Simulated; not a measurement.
# Mo2Si3, r2SCAN: a self-consistent calculation at fixed positions

Program: an electronic-structure code (development build), plane waves with its own PAW datasets. The cell is a crystal's, with a point defect. It was generated, and needn't be a real material.

## Input

Lengths are in Å, energies in eV and positions fractional. Keys for the starting density, mixing and convergence are left out.

```yaml
crystal:
  lattice:
    - [1.820313, 3.168828, -3.558874]
    - [-1.804051, 3.185066, 0.022076]
    - [1.732766, 3.169535, 3.515939]
  atoms:
    - { symbol: Mo, position: [0.987277, 0.995818, 0.002068] }
    - { symbol: Mo, position: [0.49786, 0.981124, 0.542634] }
    - { symbol: Si, position: [0.924769, 0.347642, 0.401968] }
    - { symbol: Si, position: [0.089869, 0.69621, 0.582398] }
    - { symbol: Si, position: [0.608451, 0.637584, 0.103849] }
kpoints:
  mp_grid: { grid: [4, 6, 4], shift: [0.0, 0.5, 0.0] }
magnetization:
  spin_polarized: false
scf:
  occupations: { method: fermi_dirac }
  lower_state_search: "off"
hamiltonian:
  pseudopotentials: { kind: paw }
  xc: r2scan
basis:
  ecutwfc: 500
```

## Result

- Free energy: -11848.4064 eV per cell, -2369.6813 eV per atom (its zero depends on the PAW datasets)
- Energy extrapolated to zero smearing: -11848.3459 eV per cell
- Valence electrons: 40
- k-points at the start of the run: 48
- Spin: not polarised

Electrons near each atom are the smooth valence density's integral over a sphere (radii in Å: Mo 1.40, Si 1.40). The spheres may overlap, only waves up to 11 Å⁻¹ are summed, and the values aren't ionic charges.

| Atom | Electrons |
|---|---|
| Mo 1 | 12.58 |
| Mo 2 | 12.51 |
| Si 3 | 4.58 |
| Si 4 | 4.04 |
| Si 5 | 3.88 |

Long-wave Fourier components of the smooth valence density, as its integral over the cell times exp(-iG·r), in electrons:

| h k l | d, Å | Re | Im |
|---|---|---|---|
| 1 0 0 | 4.718 | 2.26 | 2.07 |
| 0 0 1 | 4.620 | -1.68 | 1.07 |
| 1 0 -1 | 3.537 | 12.7 | 3.79 |
| 0 1 1 | 3.267 | -0.26 | 2.77 |
| 1 1 0 | 3.234 | 0.20 | -1.57 |
| 1 1 1 | 3.177 | 13.9 | -1.10 |
| 0 1 0 | 3.131 | 14.1 | 2.23 |
| 1 0 1 | 3.107 | 14.2 | -0.38 |
| 1 -1 -1 | 2.369 | 12.0 | 1.58 |
| 0 1 2 | 2.364 | 11.7 | -2.05 |
| 2 1 0 | 2.363 | 12.0 | 2.06 |
| 2 0 0 | 2.359 | 11.7 | 0.74 |
| 1 1 -1 | 2.320 | 11.1 | 2.54 |
| 0 0 2 | 2.310 | 10.5 | -3.14 |

This state isn't known to be the ground state.
